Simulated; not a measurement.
# As2Na6, a composed functional: a self-consistent calculation at fixed positions

Program: an electronic-structure code (development build), plane waves with its own PAW datasets. The cell is strained, with displaced atoms. It was generated, and needn't be a real material.

## Input

Lengths are in Å, energies in eV and positions fractional. Keys for the starting density, mixing and convergence are left out.

```yaml
crystal:
  lattice:
    - [4.862916, -0.019087, -0.005561]
    - [-2.447988, 4.256946, 0.01343]
    - [-0.009715, 0.021483, 8.530053]
  atoms:
    - { symbol: As, position: [0.311843, 0.676661, 0.278422] }
    - { symbol: As, position: [0.708339, 0.339638, 0.790808] }
    - { symbol: Na, position: [0.981395, 0.982369, 0.289669] }
    - { symbol: Na, position: [0.020264, 0.016652, 0.764905] }
    - { symbol: Na, position: [0.370574, 0.634466, 0.614023] }
    - { symbol: Na, position: [0.659233, 0.298262, 0.071009] }
    - { symbol: Na, position: [0.281833, 0.627731, 0.942349] }
    - { symbol: Na, position: [0.665501, 0.346874, 0.463811] }
kpoints:
  mp_grid: { grid: [4, 4, 2], shift: [0.0, 0.5, 0.0] }
magnetization:
  spin_polarized: false
scf:
  occupations: { method: gaussian, width: 0.1023 }
  lower_state_search: "off"
hamiltonian:
  pseudopotentials: { kind: paw }
  xc: { exchange: { slater: 0.7, pbe: 0.3 }, correlation: lda }
basis:
  ecutwfc: 420
```

## Result

- Free energy: -18477.8774 eV per cell, -2309.7347 eV per atom (its zero depends on the PAW datasets)
- Energy extrapolated to zero smearing: -18477.8774 eV per cell
- Valence electrons: 84
- k-points at the start of the run: 16
- Spin: not polarised

Electrons near each atom are the smooth valence density's integral over a sphere (radii in Å: As 1.40, Na 1.40). The spheres may overlap, only waves up to 11 Å⁻¹ are summed, and the values aren't ionic charges.

| Atom | Electrons |
|---|---|
| As 1 | 14.05 |
| As 2 | 14.18 |
| Na 3 | 8.41 |
| Na 4 | 8.42 |
| Na 5 | 8.35 |
| Na 6 | 8.47 |
| Na 7 | 8.40 |
| Na 8 | 8.35 |

Long-wave Fourier components of the smooth valence density, as the integral over the cell of the density times exp(-iG·r), in electrons:

| h k l | d, Å | Re | Im |
|---|---|---|---|
| 0 0 1 | 8.530 | 0.70 | 2.94 |
| 0 0 2 | 4.265 | -18.3 | 10.4 |
| 0 1 0 | 4.247 | -13.9 | -1.65 |
| 1 -1 0 | 4.234 | -14.4 | 1.13 |
| 1 0 0 | 4.206 | -7.47 | 0.45 |
| 0 1 1 | 3.810 | 10.9 | -8.12 |
| 1 -1 -1 | 3.800 | -12.8 | -3.11 |
| 0 1 -1 | 3.794 | -12.4 | -0.46 |
| 1 -1 1 | 3.786 | 0.09 | -1.32 |
| 1 0 1 | 3.773 | -8.42 | 1.58 |
| 1 0 -1 | 3.772 | 11.1 | 0.90 |
| 0 1 2 | 3.017 | -12.2 | -4.20 |
| 1 -1 -2 | 3.012 | -10.9 | -3.04 |
| 0 1 -2 | 3.002 | -12.2 | -6.95 |

This state isn't known to be the ground state.
